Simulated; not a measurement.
# In2Li2Sm4, r2SCAN: a self-consistent calculation at fixed positions

Program: an electronic-structure code (development build), plane waves with its own PAW datasets. The cell is a known structure type with other elements put in, then strained and with its atoms displaced. It was generated, and needn't be a real material.

## Input

Lengths are in Å, energies in eV and positions fractional. Keys for the starting density, mixing and convergence are left out.

```yaml
crystal:
  lattice:
    - [0.016551, 5.483891, -0.046198]
    - [5.364039, 0.016551, 0.025951]
    - [2.662589, 2.799542, -5.611257]
  atoms:
    - { symbol: In, position: [0.989673, 0.009553, 0.00362] }
    - { symbol: In, position: [0.737073, 0.24203, 0.511122] }
    - { symbol: Li, position: [0.522012, 0.488908, 0.037133] }
    - { symbol: Li, position: [0.260513, 0.757495, 0.513181] }
    - { symbol: Sm, position: [0.273886, 0.266055, 0.489973], spin: 5.0 }
    - { symbol: Sm, position: [0.003628, 0.529595, 0.992603], spin: 5.0 }
    - { symbol: Sm, position: [0.466119, 0.983471, 0.049844], spin: 5.0 }
    - { symbol: Sm, position: [0.735815, 0.751443, 0.51092], spin: 5.0 }
kpoints:
  mp_grid: { grid: [4, 4, 3], shift: [0.5, 0.5, 0.5] }
magnetization:
  spin_polarized: true
scf:
  occupations: { method: fermi_dirac, width: 0.0113 }
hamiltonian:
  pseudopotentials: { kind: paw }
  xc: r2scan
basis:
  ecutwfc: 500
```

## Result

- Free energy: -44658.3817 eV per cell, -5582.2977 eV per atom (its zero depends on the PAW datasets)
- Energy extrapolated to zero smearing: -44658.3786 eV per cell
- Valence electrons: 96
- k-points at the start of the run: 24
- Spin: collinear
- Total spin moment of the cell: about 28.9 μB

Electrons near each atom are the smooth valence density's integral over a sphere (radii in Å: In 1.40, Li 1.40, Sm 1.40). The spheres may overlap, only waves up to 11 Å⁻¹ are summed, and the values aren't ionic charges. The spin moments are the program's own, from other spheres that don't overlap.

| Atom | Electrons | Spin moment, μB |
|---|---|---|
| In 1 | 12.01 | 0.09 |
| In 2 | 11.98 | 0.09 |
| Li 3 | 3.09 | 0.37 |
| Li 4 | 3.12 | 0.45 |
| Sm 5 | 14.09 | 5.72 |
| Sm 6 | 14.07 | 5.68 |
| Sm 7 | 14.03 | 5.73 |
| Sm 8 | 14.06 | 5.71 |

Long-wave Fourier components of the smooth valence density, as its integral over the cell times exp(-iG·r), in electrons:

| h k l | d, Å | Re | Im |
|---|---|---|---|
| 0 0 1 | 5.600 | -0.64 | -3.20 |
| 1 0 1 | 4.959 | 10.1 | -5.31 |
| 1 0 0 | 4.891 | 4.38 | 6.23 |
| 0 1 0 | 4.856 | 7.68 | -5.21 |
| 0 1 1 | 4.819 | 7.28 | 6.76 |
| 1 1 1 | 3.846 | -0.10 | -1.14 |
| 1 -1 0 | 3.822 | 0.04 | -1.92 |
| 1 -1 1 | 3.186 | -17.1 | -0.94 |
| 1 1 2 | 3.178 | -16.9 | 3.69 |
| 1 1 0 | 3.163 | -16.2 | 1.35 |
| 1 -1 -1 | 3.130 | -16.0 | -3.14 |
| 1 0 2 | 3.111 | 7.28 | 11.5 |
| 0 1 -1 | 3.079 | 6.57 | 10.6 |
| 1 0 -1 | 3.062 | 11.4 | -10.4 |

This state isn't known to be the ground state. An open f shell has many self-consistent states, and a run often ends in a higher one.
